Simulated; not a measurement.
# InNd3, r2SCAN +U: a self-consistent calculation at fixed positions

Program: an electronic-structure code (development build), plane waves with its own PAW datasets. The cell matches entry 1538085 of the Crystallography Open Database, at 0.993 times its volume per atom.

## Input

Lengths are in Å, energies in eV and positions fractional. Keys for the starting density, mixing and convergence are left out.

```yaml
crystal:
  lattice:
    - [4.92779114, 0.0, 0.0]
    - [0.0, 4.92779114, 0.0]
    - [0.0, 0.0, 4.92779114]
  atoms:
    - { symbol: In, position: [0.0, 0.0, 0.0] }
    - { symbol: Nd, position: [0.0, 0.5, 0.5] }
    - { symbol: Nd, position: [0.5, 0.0, 0.5] }
    - { symbol: Nd, position: [0.5, 0.5, 0.0] }
kpoints:
  mp_grid: { grid: [4, 4, 4], shift: [0.5, 0.5, 0.5] }
magnetization:
  spin_polarized: true
scf:
  occupations: { method: fermi_dirac }
hamiltonian:
  pseudopotentials: { kind: paw }
  xc: r2scan
  hubbard:
    projectors: all-electron-ortho-atomic
    sites: [{ species: Nd, l: f, u_eff: 5.17 }]
basis:
  ecutwfc: 500
```

## Result

- Free energy: -27648.1445 eV per cell, -6912.0361 eV per atom (its zero depends on the PAW datasets)
- Energy extrapolated to zero smearing: -27648.1017 eV per cell
- Valence electrons: 55
- k-points at the start of the run: 32 (the crystal's symmetry wasn't imposed)
- Spin: collinear
- Total spin moment of the cell: about 11.0 μB

Electrons near each atom are the smooth valence density's integral over a sphere (radii in Å: In 1.40, Nd 1.40). The spheres may overlap, only waves up to 11 Å⁻¹ are summed, and the values aren't ionic charges. The spin moments are the program's own, from other spheres that don't overlap.

| Atom | Electrons | Spin moment, μB |
|---|---|---|
| In 1 | 11.55 | -0.15 |
| Nd 2 | 11.54 | 3.47 |
| Nd 3 | 11.54 | 3.47 |
| Nd 4 | 11.54 | 3.47 |

Long-wave Fourier components of the smooth valence density, as its integral over the cell times exp(-iG·r), in electrons:

| h k l | d, Å | Re | Im |
|---|---|---|---|
| 0 0 1 | 4.928 | 0.33 | 0.00 |
| 0 1 0 | 4.928 | 0.33 | 0.00 |
| 1 0 0 | 4.928 | 0.33 | 0.00 |
| 0 1 1 | 3.485 | 0.98 | 0.00 |
| 0 1 -1 | 3.485 | 0.98 | 0.00 |
| 1 0 1 | 3.485 | 0.98 | 0.00 |
| 1 0 -1 | 3.485 | 0.98 | 0.00 |
| 1 1 0 | 3.485 | 0.98 | 0.00 |
| 1 -1 0 | 3.485 | 0.98 | 0.00 |
| 1 1 1 | 2.845 | 25.1 | 0.00 |
| 1 1 -1 | 2.845 | 25.1 | 0.00 |
| 1 -1 1 | 2.845 | 25.1 | 0.00 |
| 1 -1 -1 | 2.845 | 25.1 | 0.00 |
| 0 0 2 | 2.464 | 20.8 | 0.00 |

This state isn't known to be the ground state. An open f shell has many self-consistent states, and a run often ends in a higher one.
